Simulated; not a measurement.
# Au4Ag2, PBE: a self-consistent calculation at fixed positions

Program: an electronic-structure code (development build), plane waves with its own PAW datasets. The cell is a known structure type with other elements put in, then strained and with its atoms displaced. It was generated, and needn't be a real material.

## Input

Lengths are in Å, energies in eV and positions fractional. Keys for the starting density, mixing and convergence are left out.

```yaml
crystal:
  lattice:
    - [-3.174987, 3.174784, 2.593428]
    - [3.175207, -3.174999, 2.593961]
    - [3.175634, 3.175646, -2.593691]
  atoms:
    - { symbol: Au, position: [0.655744, 0.171953, 0.804048] }
    - { symbol: Au, position: [0.178325, 0.369019, 0.51068] }
    - { symbol: Au, position: [0.399672, 0.871816, 0.229244] }
    - { symbol: Au, position: [0.852903, 0.656715, 0.502066] }
    - { symbol: Ag, position: [0.270629, 0.233936, 0.026688] }
    - { symbol: Ag, position: [0.753021, 0.740376, 0.998255] }
kpoints:
  mp_grid: { grid: [5, 5, 4], shift: [0.5, 0.5, 0.5] }
magnetization:
  spin_polarized: false
scf:
  occupations: { method: gaussian, width: 0.0854 }
  lower_state_search: "off"
hamiltonian:
  pseudopotentials: { kind: paw }
  xc: pbe
basis:
  ecutwfc: 420
```

## Result

- Free energy: -67776.7157 eV per cell, -11296.1193 eV per atom (its zero depends on the PAW datasets)
- Energy extrapolated to zero smearing: -67776.7133 eV per cell
- Valence electrons: 114
- k-points at the start of the run: 50
- Spin: not polarised

Electrons near each atom are the smooth valence density's integral over a sphere (radii in Å: Au 1.40, Ag 1.40). The spheres may overlap, only waves up to 11 Å⁻¹ are summed, and the values aren't ionic charges.

| Atom | Electrons |
|---|---|
| Au 1 | 17.86 |
| Au 2 | 17.81 |
| Au 3 | 17.85 |
| Au 4 | 17.84 |
| Ag 5 | 18.42 |
| Ag 6 | 18.42 |

Long-wave Fourier components of the smooth valence density, as its integral over the cell times exp(-iG·r), in electrons:

| h k l | d, Å | Re | Im |
|---|---|---|---|
| 0 0 1 | 4.491 | 7.78 | -1.96 |
| 1 -1 0 | 4.490 | 11.3 | -3.90 |
| 0 1 0 | 4.018 | -0.40 | -0.83 |
| 0 1 -1 | 4.018 | 1.70 | 0.44 |
| 1 0 -1 | 4.017 | 0.86 | -0.16 |
| 1 0 0 | 4.017 | -6.36 | 2.10 |
| 1 -1 -1 | 3.175 | 9.25 | -2.81 |
| 1 -1 1 | 3.175 | 13.7 | -5.13 |
| 1 1 -1 | 2.594 | 17.5 | -8.85 |
| 0 1 1 | 2.491 | 28.1 | -5.78 |
| 0 1 -2 | 2.491 | -24.1 | -0.21 |
| 1 0 -2 | 2.491 | 31.8 | 0.66 |
| 1 0 1 | 2.491 | -28.6 | 6.38 |
| 1 -2 0 | 2.491 | -25.4 | -2.58 |

This state isn't known to be the ground state.
